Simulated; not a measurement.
# Cr4Si2O7, r2SCAN: a self-consistent calculation at fixed positions

Program: an electronic-structure code (development build), plane waves with its own PAW datasets. The cell is a crystal's, with a point defect. It was generated, and needn't be a real material.

## Input

Lengths are in Å, energies in eV and positions fractional. Keys for the starting density, mixing and convergence are left out.

```yaml
crystal:
  lattice:
    - [-2.914103, 0.016462, 4.808674]
    - [2.921732, 0.049495, 4.813211]
    - [2.950267, 5.659449, 0.040684]
  atoms:
    - { symbol: Cr, position: [0.495833, 0.479341, 0.261346] }
    - { symbol: Cr, position: [0.769102, 0.766905, 0.243823] }
    - { symbol: Cr, position: [0.503513, 0.526617, 0.747337] }
    - { symbol: Cr, position: [0.182148, 0.243131, 0.76168] }
    - { symbol: Si, position: [0.140049, 0.086131, 0.269834] }
    - { symbol: Si, position: [0.866931, 0.888901, 0.742755] }
    - { symbol: O, position: [0.322229, 0.165057, 0.08335] }
    - { symbol: O, position: [0.148521, 0.286027, 0.398278] }
    - { symbol: O, position: [0.22574, 0.771485, 0.392701] }
    - { symbol: O, position: [0.814875, 0.240354, 0.11991] }
    - { symbol: O, position: [0.868439, 0.666279, 0.610654] }
    - { symbol: O, position: [0.713365, 0.250198, 0.571065] }
    - { symbol: O, position: [0.214003, 0.729627, 0.898681] }
kpoints:
  mp_grid: { grid: [4, 4, 3], shift: [0.5, 0.5, 0.0] }
magnetization:
  spin_polarized: false
scf:
  occupations: { method: fermi_dirac, width: 0.0472 }
  lower_state_search: "off"
hamiltonian:
  pseudopotentials: { kind: paw }
  xc: r2scan
basis:
  ecutwfc: 500
```

## Result

- Free energy: -18783.5025 eV per cell, -1444.8848 eV per atom (its zero depends on the PAW datasets)
- Energy extrapolated to zero smearing: -18783.4256 eV per cell
- Valence electrons: 106
- k-points at the start of the run: 24
- Spin: not polarised

Electrons near each atom are the smooth valence density's integral over a sphere (radii in Å: Cr 1.40, Si 1.40, O 0.95). The spheres may overlap, only waves up to 11 Å⁻¹ are summed, and the values aren't ionic charges.

| Atom | Electrons |
|---|---|
| Cr 1 | 13.57 |
| Cr 2 | 12.91 |
| Cr 3 | 13.07 |
| Cr 4 | 13.37 |
| Si 5 | 7.96 |
| Si 6 | 5.64 |
| O 7 | 5.75 |
| O 8 | 5.87 |
| O 9 | 5.94 |
| O 10 | 5.92 |
| O 11 | 5.82 |
| O 12 | 5.87 |
| O 13 | 5.84 |

Long-wave Fourier components of the smooth valence density, as its integral over the cell times exp(-iG·r), in electrons:

| h k l | d, Å | Re | Im |
|---|---|---|---|
| 0 0 1 | 5.642 | -4.77 | -4.12 |
| 1 1 0 | 4.811 | 6.68 | -3.08 |
| 0 1 1 | 4.595 | 12.7 | -6.73 |
| 1 0 -1 | 4.565 | -14.7 | -8.01 |
| 1 0 0 | 4.556 | -6.70 | -4.60 |
| 0 1 0 | 4.538 | -18.3 | -4.60 |
| 1 1 1 | 3.686 | 2.59 | 0.59 |
| 1 1 -1 | 3.636 | -2.61 | -1.85 |
| 0 1 2 | 3.029 | 6.56 | -5.65 |
| 1 0 -2 | 3.007 | -8.59 | -4.02 |
| 1 0 1 | 2.999 | 7.91 | -1.58 |
| 0 1 -1 | 2.980 | -2.14 | 1.33 |
| 1 -1 -1 | 2.918 | 1.60 | 2.71 |
| 0 0 2 | 2.821 | -27.9 | -1.26 |

This state isn't known to be the ground state.
